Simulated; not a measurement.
# Rb2MnF6Cl, r2SCAN: a self-consistent calculation at fixed positions

Program: an electronic-structure code (development build), plane waves with its own PAW datasets. The cell is a crystal's, with a point defect. It was generated, and needn't be a real material.

## Input

Lengths are in Å, energies in eV and positions fractional. Keys for the starting density, mixing and convergence are left out.

```yaml
crystal:
  lattice:
    - [0.128432, 4.572724, 4.451654]
    - [4.528658, -0.043759, 4.623845]
    - [4.259037, 4.475294, 0.225861]
  atoms:
    - { symbol: Rb, position: [0.2516, 0.247756, 0.252062] }
    - { symbol: Rb, position: [0.750376, 0.749873, 0.748617] }
    - { symbol: Mn, position: [0.998041, 0.005803, 0.993596] }
    - { symbol: F, position: [0.789578, 0.207636, 0.203444] }
    - { symbol: F, position: [0.204365, 0.791205, 0.20992] }
    - { symbol: F, position: [0.201544, 0.791818, 0.804453] }
    - { symbol: F, position: [0.793847, 0.209062, 0.794598] }
    - { symbol: F, position: [0.205287, 0.204281, 0.793881] }
    - { symbol: F, position: [0.785558, 0.795861, 0.207674] }
    - { symbol: Cl, position: [0.559604, 0.470563, 0.440217] }
kpoints:
  mp_grid: { grid: [4, 4, 4], shift: [0.5, 0.0, 0.5] }
magnetization:
  spin_polarized: false
scf:
  occupations: { method: fermi_dirac, width: 0.0635 }
  lower_state_search: "off"
hamiltonian:
  pseudopotentials: { kind: paw }
  xc: r2scan
basis:
  ecutwfc: 500
```

## Result

- Free energy: -16406.2949 eV per cell, -1640.6295 eV per atom (its zero depends on the PAW datasets)
- Energy extrapolated to zero smearing: -16406.1670 eV per cell
- Valence electrons: 82
- k-points at the start of the run: 32
- Spin: not polarised

Electrons near each atom are the smooth valence density's integral over a sphere (radii in Å: Rb 1.40, Mn 1.40, F 0.96, Cl 1.28). The spheres may overlap, only waves up to 11 Å⁻¹ are summed, and the values aren't ionic charges.

| Atom | Electrons |
|---|---|
| Rb 1 | 7.44 |
| Rb 2 | 7.44 |
| Mn 3 | 16.47 |
| F 4 | 6.73 |
| F 5 | 6.69 |
| F 6 | 6.73 |
| F 7 | 6.71 |
| F 8 | 6.72 |
| F 9 | 6.70 |
| Cl 10 | 6.03 |

Long-wave Fourier components of the smooth valence density, as its integral over the cell times exp(-iG·r), in electrons:

| h k l | d, Å | Re | Im |
|---|---|---|---|
| 0 1 0 | 5.306 | 17.7 | -1.42 |
| 1 1 1 | 5.236 | 18.4 | -0.75 |
| 1 0 0 | 5.026 | 17.7 | 2.34 |
| 0 0 1 | 4.881 | 18.1 | -1.67 |
| 1 0 1 | 4.544 | 19.6 | 1.17 |
| 1 1 0 | 4.411 | 19.5 | -1.12 |
| 0 1 1 | 4.315 | 19.2 | 2.65 |
| 1 2 1 | 3.235 | 15.5 | 0.85 |
| 2 1 1 | 3.188 | 15.0 | -0.57 |
| 1 -1 0 | 3.181 | 14.5 | -1.59 |
| 0 1 -1 | 3.143 | 14.7 | -1.26 |
| 1 1 2 | 3.079 | 14.6 | 3.06 |
| 1 0 -1 | 2.953 | 13.2 | -3.17 |
| 1 -1 1 | 2.758 | 4.36 | 1.53 |

This state isn't known to be the ground state.
